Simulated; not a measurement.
# Sc4As4, a composed functional: a self-consistent calculation at fixed positions

Program: an electronic-structure code (development build), plane waves with its own PAW datasets. The cell is strained, with displaced atoms. It was generated, and needn't be a real material.

## Input

Lengths are in Å, energies in eV and positions fractional. Keys for the starting density, mixing and convergence are left out.

```yaml
crystal:
  lattice:
    - [-2.561692, 2.876213, 5.299829]
    - [2.782034, -2.75019, 5.346989]
    - [2.670853, 2.812191, 0.086591]
  atoms:
    - { symbol: Sc, position: [0.014202, 0.985192, 0.965547] }
    - { symbol: Sc, position: [0.006391, 0.496527, 0.490601] }
    - { symbol: Sc, position: [0.463081, 0.004502, 0.483047] }
    - { symbol: Sc, position: [0.490837, 0.515303, 0.004881] }
    - { symbol: As, position: [0.246218, 0.259922, 0.018908] }
    - { symbol: As, position: [0.240626, 0.747857, 0.551196] }
    - { symbol: As, position: [0.76432, 0.246988, 0.464915] }
    - { symbol: As, position: [0.751016, 0.764285, 0.985168] }
kpoints:
  mp_grid: { grid: [3, 3, 5], shift: [0.0, 0.0, 0.0] }
magnetization:
  spin_polarized: false
scf:
  occupations: { method: fermi_dirac }
  lower_state_search: "off"
hamiltonian:
  pseudopotentials: { kind: paw }
  xc: { exchange: r2scan, correlation: pbe }
basis:
  ecutwfc: 500
```

## Result

- Free energy: -28030.4194 eV per cell, -3503.8024 eV per atom (its zero depends on the PAW datasets)
- Energy extrapolated to zero smearing: -28030.4077 eV per cell
- Valence electrons: 104
- k-points at the start of the run: 23
- Spin: not polarised

Electrons near each atom are the smooth valence density's integral over a sphere (radii in Å: Sc 1.40, As 1.40). The spheres may overlap, only waves up to 11 Å⁻¹ are summed, and the values aren't ionic charges.

| Atom | Electrons |
|---|---|
| Sc 1 | 9.68 |
| Sc 2 | 9.60 |
| Sc 3 | 9.53 |
| Sc 4 | 9.49 |
| As 5 | 14.47 |
| As 6 | 14.59 |
| As 7 | 14.29 |
| As 8 | 14.36 |

Long-wave Fourier components of the smooth valence density, as its integral over the cell times exp(-iG·r), in electrons:

| h k l | d, Å | Re | Im |
|---|---|---|---|
| 0 1 0 | 6.306 | 0.46 | 1.25 |
| 1 0 0 | 6.222 | 2.67 | -3.84 |
| 1 1 0 | 5.319 | 0.18 | -0.17 |
| 1 -1 0 | 3.874 | 0.06 | 1.03 |
| 0 0 1 | 3.870 | 0.64 | 1.01 |
| 1 0 1 | 3.392 | 1.86 | 2.63 |
| 0 1 -1 | 3.321 | 8.42 | 0.43 |
| 0 1 1 | 3.276 | -8.06 | 3.28 |
| 1 2 0 | 3.242 | -2.18 | 0.58 |
| 2 1 0 | 3.207 | 1.56 | 2.50 |
| 1 1 1 | 3.200 | -15.9 | 6.08 |
| 1 0 -1 | 3.190 | -4.92 | -1.28 |
| 0 2 0 | 3.153 | -15.9 | 2.40 |
| 2 0 0 | 3.111 | -16.4 | 2.27 |

This state isn't known to be the ground state.
